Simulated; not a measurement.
# Na2S4Sb2, r2SCAN: a self-consistent calculation at fixed positions

Program: an electronic-structure code (development build), plane waves with its own PAW datasets. The cell is a crystal's, with a point defect. It was generated, and needn't be a real material.

## Input

Lengths are in Å, energies in eV and positions fractional. Keys for the starting density, mixing and convergence are left out.

```yaml
crystal:
  lattice:
    - [5.702697, 0.022711, -0.03214]
    - [0.015733, 5.689768, 0.050193]
    - [-2.703543, -2.624522, 5.441604]
  atoms:
    - { symbol: Na, position: [0.37395, 0.629534, 0.77918] }
    - { symbol: Na, position: [0.617265, 0.346363, 0.206448] }
    - { symbol: S, position: [0.295177, 0.134518, 0.742765] }
    - { symbol: S, position: [0.74993, 0.83284, 0.278266] }
    - { symbol: S, position: [0.140689, 0.915205, 0.29719] }
    - { symbol: Sb, position: [0.880271, 0.097052, 0.745283] }
    - { symbol: S, position: [0.114427, 0.305442, 0.22153] }
    - { symbol: Sb, position: [0.82361, 0.683713, 0.742302] }
kpoints:
  mp_grid: { grid: [4, 4, 4], shift: [0.0, 0.0, 0.0] }
magnetization:
  spin_polarized: false
scf:
  occupations: { method: fermi_dirac }
  lower_state_search: "off"
hamiltonian:
  pseudopotentials: { kind: paw }
  xc: r2scan
basis:
  ecutwfc: 500
```

## Result

- Free energy: -19598.7005 eV per cell, -2449.8376 eV per atom (its zero depends on the PAW datasets)
- Energy extrapolated to zero smearing: -19598.6690 eV per cell
- Valence electrons: 72
- k-points at the start of the run: 36
- Spin: not polarised

Electrons near each atom are the smooth valence density's integral over a sphere (radii in Å: Na 1.40, S 1.32, Sb 1.40). The spheres may overlap, only waves up to 11 Å⁻¹ are summed, and the values aren't ionic charges.

| Atom | Electrons |
|---|---|
| Na 1 | 8.38 |
| Na 2 | 8.37 |
| S 3 | 5.42 |
| S 4 | 5.32 |
| S 5 | 5.11 |
| Sb 6 | 13.34 |
| S 7 | 5.21 |
| Sb 8 | 13.37 |

Long-wave Fourier components of the smooth valence density, as the integral over the cell of the density times exp(-iG·r), in electrons:

| h k l | d, Å | Re | Im |
|---|---|---|---|
| 0 0 1 | 5.449 | 1.11 | 16.2 |
| 0 1 0 | 5.148 | 2.52 | 1.98 |
| 1 0 0 | 5.100 | 7.83 | 12.6 |
| 1 0 -1 | 5.005 | 2.63 | -7.54 |
| 0 1 -1 | 4.936 | 6.82 | -5.60 |
| 1 1 -1 | 4.036 | 2.38 | 0.22 |
| 1 -1 0 | 4.014 | 15.2 | 0.78 |
| 1 1 0 | 3.328 | 8.08 | 0.96 |
| 1 -1 -1 | 3.263 | 10.1 | -5.67 |
| 1 -1 1 | 3.201 | -12.2 | 6.80 |
| 1 1 -2 | 3.165 | -7.12 | -1.92 |
| 0 1 1 | 3.135 | -13.2 | 0.15 |
| 1 0 1 | 3.096 | -6.32 | 6.05 |
| 1 0 -2 | 3.033 | -8.85 | -10.5 |

This state isn't known to be the ground state.
